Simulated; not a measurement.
# Nb6Pb2, PBE: a self-consistent calculation at fixed positions

Program: an electronic-structure code (development build), plane waves with its own PAW datasets. The cell matches entry 1538631 of the Crystallography Open Database, at 0.983 times its volume per atom.

## Input

Lengths are in Å, energies in eV and positions fractional. Keys for the starting density, mixing and convergence are left out.

```yaml
crystal:
  lattice:
    - [5.302759, 0.0, 0.0]
    - [0.0, 5.302759, 0.0]
    - [0.0, 0.0, 5.302759]
  atoms:
    - { symbol: Nb, position: [0.25, 0.0, 0.5] }
    - { symbol: Nb, position: [0.5, 0.75, 0.0] }
    - { symbol: Nb, position: [0.75, 0.0, 0.5] }
    - { symbol: Nb, position: [0.5, 0.25, 0.0] }
    - { symbol: Nb, position: [0.0, 0.5, 0.75] }
    - { symbol: Nb, position: [0.0, 0.5, 0.25] }
    - { symbol: Pb, position: [0.0, 0.0, 0.0] }
    - { symbol: Pb, position: [0.5, 0.5, 0.5] }
kpoints:
  mp_grid: { grid: [4, 4, 4], shift: [0.5, 0.5, 0.5] }
magnetization:
  spin_polarized: false
scf:
  occupations: { method: fermi_dirac, width: 0.1171 }
  lower_state_search: "off"
hamiltonian:
  pseudopotentials: { kind: paw }
  xc: pbe
basis:
  ecutwfc: 420
```

## Result

- Free energy: -51125.7564 eV per cell, -6390.7195 eV per atom (its zero depends on the PAW datasets)
- Energy extrapolated to zero smearing: -51125.5469 eV per cell
- Valence electrons: 106
- k-points at the start of the run: 4
- Spin: not polarised

Electrons near each atom are the smooth valence density's integral over a sphere (radii in Å: Nb 1.40, Pb 1.40). The spheres may overlap, only waves up to 11 Å⁻¹ are summed, and the values aren't ionic charges.

| Atom | Electrons |
|---|---|
| Nb 1 | 11.46 |
| Nb 2 | 11.46 |
| Nb 3 | 11.46 |
| Nb 4 | 11.46 |
| Nb 5 | 11.46 |
| Nb 6 | 11.46 |
| Pb 7 | 12.44 |
| Pb 8 | 12.44 |

Long-wave Fourier components of the smooth valence density, as its integral over the cell times exp(-iG·r), in electrons:

| h k l | d, Å | Re | Im |
|---|---|---|---|
| 0 1 1 | 3.750 | 1.42 | 0.00 |
| 0 1 -1 | 3.750 | 1.42 | 0.00 |
| 1 0 1 | 3.750 | 1.42 | 0.00 |
| 1 0 -1 | 3.750 | 1.42 | 0.00 |
| 1 1 0 | 3.750 | 1.42 | 0.00 |
| 1 -1 0 | 3.750 | 1.42 | 0.00 |
| 0 0 2 | 2.651 | 24.8 | 0.00 |
| 0 2 0 | 2.651 | 24.8 | 0.00 |
| 2 0 0 | 2.651 | 24.8 | 0.00 |
| 0 1 2 | 2.372 | 19.7 | 0.00 |
| 0 1 -2 | 2.372 | 19.7 | 0.00 |
| 0 2 1 | 2.372 | -19.7 | 0.00 |
| 0 2 -1 | 2.372 | -19.7 | 0.00 |
| 1 0 2 | 2.372 | -19.7 | 0.00 |

This state isn't known to be the ground state.
